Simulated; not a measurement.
# ClSi2, PBE: a self-consistent calculation at fixed positions

Program: an electronic-structure code (development build), plane waves with its own PAW datasets. The cell is a known structure type with other elements put in, at an estimated volume. It was generated, and needn't be a real material.

## Input

Lengths are in Å, energies in eV and positions fractional. Keys for the starting density, mixing and convergence are left out.

```yaml
crystal:
  lattice:
    - [3.807932, 0.0, 0.0]
    - [-1.903966, 3.297769, 0.0]
    - [0.0, 0.0, 4.116146]
  atoms:
    - { symbol: Cl, position: [0.0, 0.0, 0.0] }
    - { symbol: Si, position: [0.3333, 0.6667, 0.5] }
    - { symbol: Si, position: [0.6666, 0.3333, 0.5] }
kpoints:
  mp_grid: { grid: [6, 6, 5], shift: [0.0, 0.0, 0.5] }
magnetization:
  spin_polarized: false
scf:
  occupations: { method: gaussian, width: 0.0711 }
  lower_state_search: "off"
hamiltonian:
  pseudopotentials: { kind: paw }
  xc: pbe
basis:
  ecutwfc: 420
```

## Result

- Free energy: -2349.7805 eV per cell, -783.2602 eV per atom (its zero depends on the PAW datasets)
- Energy extrapolated to zero smearing: -2349.7789 eV per cell
- Valence electrons: 15
- k-points at the start of the run: 39
- Spin: not polarised

Electrons near each atom are the smooth valence density's integral over a sphere (radii in Å: Cl 1.28, Si 1.40). The spheres may overlap, only waves up to 11 Å⁻¹ are summed, and the values aren't ionic charges.

| Atom | Electrons |
|---|---|
| Cl 1 | 6.17 |
| Si 2 | 3.70 |
| Si 3 | 3.70 |

Long-wave Fourier components of the smooth valence density, as its integral over the cell times exp(-iG·r), in electrons:

| h k l | d, Å | Re | Im |
|---|---|---|---|
| 0 0 1 | 4.116 | 0.76 | 0.00 |
| 0 1 0 | 3.298 | 2.59 | 0.00 |
| 1 0 0 | 3.298 | 2.59 | 0.00 |
| 1 -1 0 | 3.298 | 2.59 | 0.00 |
| 0 1 1 | 2.574 | 3.40 | 0.00 |
| 0 1 -1 | 2.574 | 3.40 | 0.00 |
| 1 0 1 | 2.574 | 3.40 | 0.00 |
| 1 0 -1 | 2.574 | 3.40 | 0.00 |
| 1 -1 1 | 2.574 | 3.40 | 0.00 |
| 1 -1 -1 | 2.574 | 3.40 | 0.00 |
| 0 0 2 | 2.058 | 2.12 | 0.00 |
| 1 1 0 | 1.904 | 0.84 | 0.00 |
| 1 -2 0 | 1.904 | 0.84 | 0.00 |
| 2 -1 0 | 1.904 | 0.84 | 0.00 |

This state isn't known to be the ground state.
